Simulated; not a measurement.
# Hf4CuSi4, PBE: a self-consistent calculation at fixed positions

Program: an electronic-structure code (development build), plane waves with its own PAW datasets. The cell is disordered. It was generated, and needn't be a real material.

## Input

Lengths are in Å, energies in eV and positions fractional. Keys for the starting density, mixing and convergence are left out.

```yaml
crystal:
  lattice:
    - [5.731287, 0.165325, -0.236041]
    - [1.043857, 5.378058, -1.449098]
    - [-0.098848, -0.493713, 5.423909]
  atoms:
    - { symbol: Hf, position: [0.725457, 0.25617, 0.586188] }
    - { symbol: Hf, position: [0.067557, 0.934154, 0.841454] }
    - { symbol: Hf, position: [0.204033, 0.367543, 0.62272] }
    - { symbol: Hf, position: [0.672132, 0.762515, 0.033219] }
    - { symbol: Cu, position: [0.909569, 0.394108, 0.219266] }
    - { symbol: Si, position: [0.480303, 0.973996, 0.701966] }
    - { symbol: Si, position: [0.541017, 0.307062, 0.034663] }
    - { symbol: Si, position: [0.412801, 0.666806, 0.353452] }
    - { symbol: Si, position: [0.050852, 0.878063, 0.297959] }
kpoints:
  mp_grid: { grid: [3, 4, 4], shift: [0.5, 0.5, 0.5] }
magnetization:
  spin_polarized: false
scf:
  occupations: { method: cold, width: 0.0238 }
  lower_state_search: "off"
hamiltonian:
  pseudopotentials: { kind: paw }
  xc: pbe
basis:
  ecutwfc: 420
```

## Result

- Free energy: -72051.3443 eV per cell, -8005.7049 eV per atom (its zero depends on the PAW datasets)
- Energy extrapolated to zero smearing: -72051.3443 eV per cell
- Valence electrons: 139
- k-points at the start of the run: 24
- Spin: not polarised

Electrons near each atom are the smooth valence density's integral over a sphere (radii in Å: Hf 1.40, Cu 1.40, Si 1.40). The spheres may overlap, only waves up to 11 Å⁻¹ are summed, and the values aren't ionic charges.

| Atom | Electrons |
|---|---|
| Hf 1 | 24.24 |
| Hf 2 | 24.08 |
| Hf 3 | 24.04 |
| Hf 4 | 24.13 |
| Cu 5 | 18.68 |
| Si 6 | 4.12 |
| Si 7 | 3.85 |
| Si 8 | 3.94 |
| Si 9 | 3.68 |

Long-wave Fourier components of the smooth valence density, as its integral over the cell times exp(-iG·r), in electrons:

| h k l | d, Å | Re | Im |
|---|---|---|---|
| 1 0 0 | 5.595 | 22.5 | 18.9 |
| 0 1 0 | 5.198 | -4.90 | -16.1 |
| 0 0 1 | 5.114 | 1.54 | 21.5 |
| 0 1 -1 | 4.485 | 7.96 | 28.9 |
| 1 1 0 | 4.294 | 1.26 | -11.6 |
| 1 1 -1 | 3.833 | 10.5 | -35.5 |
| 1 0 1 | 3.805 | 22.1 | 16.9 |
| 1 0 -1 | 3.745 | -19.9 | 7.88 |
| 1 -1 0 | 3.457 | 3.71 | 8.80 |
| 1 -1 1 | 3.240 | 33.3 | 9.62 |
| 0 1 1 | 3.150 | 25.0 | 59.6 |
| 1 1 1 | 2.925 | -30.6 | 2.26 |
| 2 0 0 | 2.797 | -19.1 | -27.2 |
| 0 2 -1 | 2.719 | 13.3 | -1.43 |

This state isn't known to be the ground state.
